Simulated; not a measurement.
# SrHGeRu, PBE: a self-consistent calculation at fixed positions

Program: an electronic-structure code (development build), plane waves with its own PAW datasets. The cell is a known structure type with other elements put in, then strained and with its atoms displaced. It was generated, and needn't be a real material.

## Input

Lengths are in Å, energies in eV and positions fractional. Keys for the starting density, mixing and convergence are left out.

```yaml
crystal:
  lattice:
    - [4.251299, 0.001372, -0.070241]
    - [-2.124462, 3.60756, 0.073689]
    - [-0.082669, 0.052414, 5.061652]
  atoms:
    - { symbol: Sr, position: [0.004961, 0.016415, 0.017617] }
    - { symbol: H, position: [0.6656, 0.338363, 0.898391] }
    - { symbol: Ge, position: [0.311138, 0.657928, 0.425983] }
    - { symbol: Ru, position: [0.675154, 0.340103, 0.556578] }
kpoints:
  mp_grid: { grid: [5, 5, 4], shift: [0.0, 0.5, 0.5] }
magnetization:
  spin_polarized: false
scf:
  occupations: { method: fermi_dirac }
  lower_state_search: "off"
hamiltonian:
  pseudopotentials: { kind: paw }
  xc: pbe
basis:
  ecutwfc: 420
```

## Result

- Free energy: -13734.8698 eV per cell, -3433.7174 eV per atom (its zero depends on the PAW datasets)
- Energy extrapolated to zero smearing: -13734.8379 eV per cell
- Valence electrons: 41
- k-points at the start of the run: 50
- Spin: not polarised

Electrons near each atom are the smooth valence density's integral over a sphere (radii in Å: Sr 1.40, H 0.66, Ge 1.40, Ru 1.40). The spheres may overlap, only waves up to 11 Å⁻¹ are summed, and the values aren't ionic charges.

| Atom | Electrons |
|---|---|
| Sr 1 | 8.06 |
| H 2 | 0.69 |
| Ge 3 | 13.07 |
| Ru 4 | 15.15 |

Long-wave Fourier components of the smooth valence density, as its integral over the cell times exp(-iG·r), in electrons:

| h k l | d, Å | Re | Im |
|---|---|---|---|
| 0 0 1 | 5.059 | -15.4 | -1.04 |
| 1 0 0 | 3.664 | -3.82 | 0.68 |
| 1 -1 0 | 3.660 | -6.56 | -1.25 |
| 0 1 0 | 3.608 | -6.64 | -1.81 |
| 1 -1 -1 | 3.022 | 7.05 | 0.48 |
| 1 0 -1 | 2.992 | 19.0 | 0.94 |
| 0 1 1 | 2.967 | 20.4 | -0.76 |
| 1 0 1 | 2.943 | 4.11 | -0.25 |
| 1 -1 1 | 2.912 | 20.2 | 0.47 |
| 0 1 -1 | 2.908 | 6.83 | -0.50 |
| 0 0 2 | 2.529 | 15.0 | 1.52 |
| 2 -1 0 | 2.125 | 16.9 | 1.42 |
| 1 -1 -2 | 2.120 | 5.63 | 1.81 |
| 1 0 -2 | 2.099 | -10.2 | 1.35 |

This state isn't known to be the ground state.
